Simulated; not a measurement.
# V2Mo2Li2O8, PBE +U: a self-consistent calculation at fixed positions

Program: an electronic-structure code (development build), plane waves with its own PAW datasets. The cell is a known structure type with other elements put in, at an estimated volume. It was generated, and needn't be a real material.

## Input

Lengths are in Å, energies in eV and positions fractional. Keys for the starting density, mixing and convergence are left out.

```yaml
crystal:
  lattice:
    - [0.0, 5.85152458, 0.0]
    - [5.69239549, 0.0, 0.0]
    - [2.84619775, 2.92576179, -4.40626822]
  atoms:
    - { symbol: V, position: [0.625, 0.375, 0.25], spin: -2.0 }
    - { symbol: V, position: [0.375, 0.625, 0.75], spin: -2.0 }
    - { symbol: Mo, position: [0.0, 0.0, 0.0], spin: 2.0 }
    - { symbol: Mo, position: [0.5, 0.0, 0.0], spin: 2.0 }
    - { symbol: Li, position: [0.0, 0.0, 0.5] }
    - { symbol: Li, position: [0.0, 0.5, 0.5] }
    - { symbol: O, position: [0.25, 0.25, 0.5] }
    - { symbol: O, position: [0.75, 0.25, 0.5] }
    - { symbol: O, position: [0.75, 0.75, 0.5] }
    - { symbol: O, position: [0.25, 0.75, 0.5] }
    - { symbol: O, position: [0.25, 0.25, 0.0] }
    - { symbol: O, position: [0.25, 0.75, 0.0] }
    - { symbol: O, position: [0.75, 0.25, 0.0] }
    - { symbol: O, position: [0.75, 0.75, 0.0] }
kpoints:
  mp_grid: { grid: [4, 4, 4], shift: [0.0, 0.0, 0.0] }
magnetization:
  spin_polarized: true
scf:
  occupations: { method: fermi_dirac }
hamiltonian:
  pseudopotentials: { kind: paw }
  xc: pbe
  hubbard:
    projectors: all-electron-ortho-atomic
    sites:
      - { species: Mo, l: d, u: 3.15, j: 0.41 }
      - { species: V, l: d, u: 5.1, j: 0.54 }
basis:
  ecutwfc: 420
```

## Result

- Free energy: -20680.6708 eV per cell, -1477.1908 eV per atom (its zero depends on the PAW datasets)
- Energy extrapolated to zero smearing: -20680.6663 eV per cell
- Valence electrons: 108
- k-points at the start of the run: 36 (the crystal's symmetry wasn't imposed)
- Spin: collinear
- Total spin moment of the cell: about -2.0 μB

Electrons near each atom are the smooth valence density's integral over a sphere (radii in Å: V 1.40, Mo 1.40, Li 1.40, O 0.95). The spheres may overlap, only waves up to 11 Å⁻¹ are summed, and the values aren't ionic charges. The spin moments are the program's own, from other spheres that don't overlap.

| Atom | Electrons | Spin moment, μB |
|---|---|---|
| V 1 | 13.56 | -0.78 |
| V 2 | 13.56 | -0.78 |
| Mo 3 | 12.95 | 1.48 |
| Mo 4 | 12.93 | -1.48 |
| Li 5 | 3.51 | 0.00 |
| Li 6 | 3.51 | 0.00 |
| O 7 | 5.72 | 0.01 |
| O 8 | 5.72 | 0.01 |
| O 9 | 5.72 | 0.01 |
| O 10 | 5.72 | 0.01 |
| O 11 | 5.86 | 0.01 |
| O 12 | 5.86 | 0.01 |
| O 13 | 5.86 | 0.01 |
| O 14 | 5.86 | 0.01 |

Long-wave Fourier components of the smooth valence density, as its integral over the cell times exp(-iG·r), in electrons:

| h k l | d, Å | Re | Im |
|---|---|---|---|
| 1 0 0 | 4.875 | -10.1 | 0.00 |
| 1 0 1 | 4.875 | 10.1 | 0.00 |
| 0 1 1 | 4.782 | 6.60 | 0.00 |
| 0 1 0 | 4.782 | 6.60 | 0.00 |
| 0 0 1 | 4.406 | 15.5 | 0.00 |
| 1 -1 -1 | 2.994 | 16.2 | 0.00 |
| 1 1 0 | 2.994 | 16.2 | 0.00 |
| 1 1 2 | 2.994 | -16.2 | 0.00 |
| 1 -1 1 | 2.994 | -16.2 | 0.00 |
| 2 0 1 | 2.926 | -4.69 | 0.00 |
| 0 2 1 | 2.846 | 26.4 | 0.00 |
| 1 0 -1 | 2.625 | -14.1 | 0.00 |
| 1 0 2 | 2.625 | 14.1 | 0.00 |
| 0 1 2 | 2.610 | 23.8 | 0.00 |

This state isn't known to be the ground state.
